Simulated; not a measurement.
# Co2RbH6Na7, a composed functional: a self-consistent calculation at fixed positions

Program: an electronic-structure code (development build), plane waves with its own PAW datasets. The cell is a known structure type with other elements put in, at an estimated volume. It was generated, and needn't be a real material.

## Input

Lengths are in Å, energies in eV and positions fractional. Keys for the starting density, mixing and convergence are left out.

```yaml
crystal:
  lattice:
    - [0.0, 4.353674, 0.0]
    - [5.39583, -2.176837, 0.0]
    - [0.193577, 0.0, -10.663547]
  atoms:
    - { symbol: Co, position: [0.5833, 0.1666, 0.7589] }
    - { symbol: Co, position: [0.4167, 0.8334, 0.2411] }
    - { symbol: Rb, position: [0.0, 0.0, 0.0] }
    - { symbol: H, position: [0.6755, 0.351, 0.6058] }
    - { symbol: H, position: [0.3245, 0.649, 0.3942] }
    - { symbol: H, position: [0.3158, 0.6316, 0.1069] }
    - { symbol: H, position: [0.6842, 0.3684, 0.8931] }
    - { symbol: Na, position: [0.2728, 0.5456, 0.8967] }
    - { symbol: Na, position: [0.7272, 0.4544, 0.1033] }
    - { symbol: Na, position: [0.5, 0.0, 0.5] }
    - { symbol: Na, position: [0.8531, 0.7062, 0.7227] }
    - { symbol: Na, position: [0.1469, 0.2938, 0.2773] }
    - { symbol: H, position: [0.417, 0.834, 0.7323] }
    - { symbol: H, position: [0.583, 0.166, 0.2677] }
    - { symbol: Na, position: [0.2352, 0.4704, 0.5934] }
    - { symbol: Na, position: [0.7648, 0.5296, 0.4066] }
kpoints:
  mp_grid: { grid: [5, 4, 2], shift: [0.5, 0.0, 0.5] }
magnetization:
  spin_polarized: false
scf:
  occupations: { method: gaussian, width: 0.0492 }
  lower_state_search: "off"
hamiltonian:
  pseudopotentials: { kind: paw }
  xc: { exchange: r2scan, correlation: pbesol }
basis:
  ecutwfc: 500
```

## Result

- Free energy: -24082.3609 eV per cell, -1505.1476 eV per atom (its zero depends on the PAW datasets)
- Energy extrapolated to zero smearing: -24082.3562 eV per cell
- Valence electrons: 112
- k-points at the start of the run: 20
- Spin: not polarised

Electrons near each atom are the smooth valence density's integral over a sphere (radii in Å: Co 1.39, Rb 1.40, H 0.66, Na 1.40). The spheres may overlap, only waves up to 11 Å⁻¹ are summed, and the values aren't ionic charges.

| Atom | Electrons |
|---|---|
| Co 1 | 16.33 |
| Co 2 | 16.33 |
| Rb 3 | 7.50 |
| H 4 | 0.65 |
| H 5 | 0.65 |
| H 6 | 0.64 |
| H 7 | 0.64 |
| Na 8 | 8.31 |
| Na 9 | 8.31 |
| Na 10 | 8.33 |
| Na 11 | 8.35 |
| Na 12 | 8.35 |
| H 13 | 0.64 |
| H 14 | 0.64 |
| Na 15 | 8.35 |
| Na 16 | 8.35 |

Long-wave Fourier components of the smooth valence density, as its integral over the cell times exp(-iG·r), in electrons:

| h k l | d, Å | Re | Im |
|---|---|---|---|
| 0 0 1 | 10.664 | -2.36 | 0.00 |
| 0 1 0 | 5.395 | -6.15 | 0.00 |
| 0 0 2 | 5.332 | -21.8 | 0.00 |
| 0 1 1 | 4.849 | 11.6 | 0.00 |
| 0 1 -1 | 4.779 | -9.96 | 0.00 |
| 1 0 0 | 4.037 | -21.4 | 0.00 |
| 1 -1 0 | 4.037 | -21.4 | 0.00 |
| 0 1 2 | 3.827 | -7.00 | 0.00 |
| 1 0 1 | 3.784 | -2.65 | 0.00 |
| 1 -1 -1 | 3.784 | -2.65 | 0.00 |
| 1 0 -1 | 3.767 | 16.8 | 0.00 |
| 1 -1 1 | 3.767 | 16.8 | 0.00 |
| 0 1 -2 | 3.758 | -9.37 | 0.00 |
| 0 0 3 | 3.554 | -1.71 | 0.00 |

This state isn't known to be the ground state.
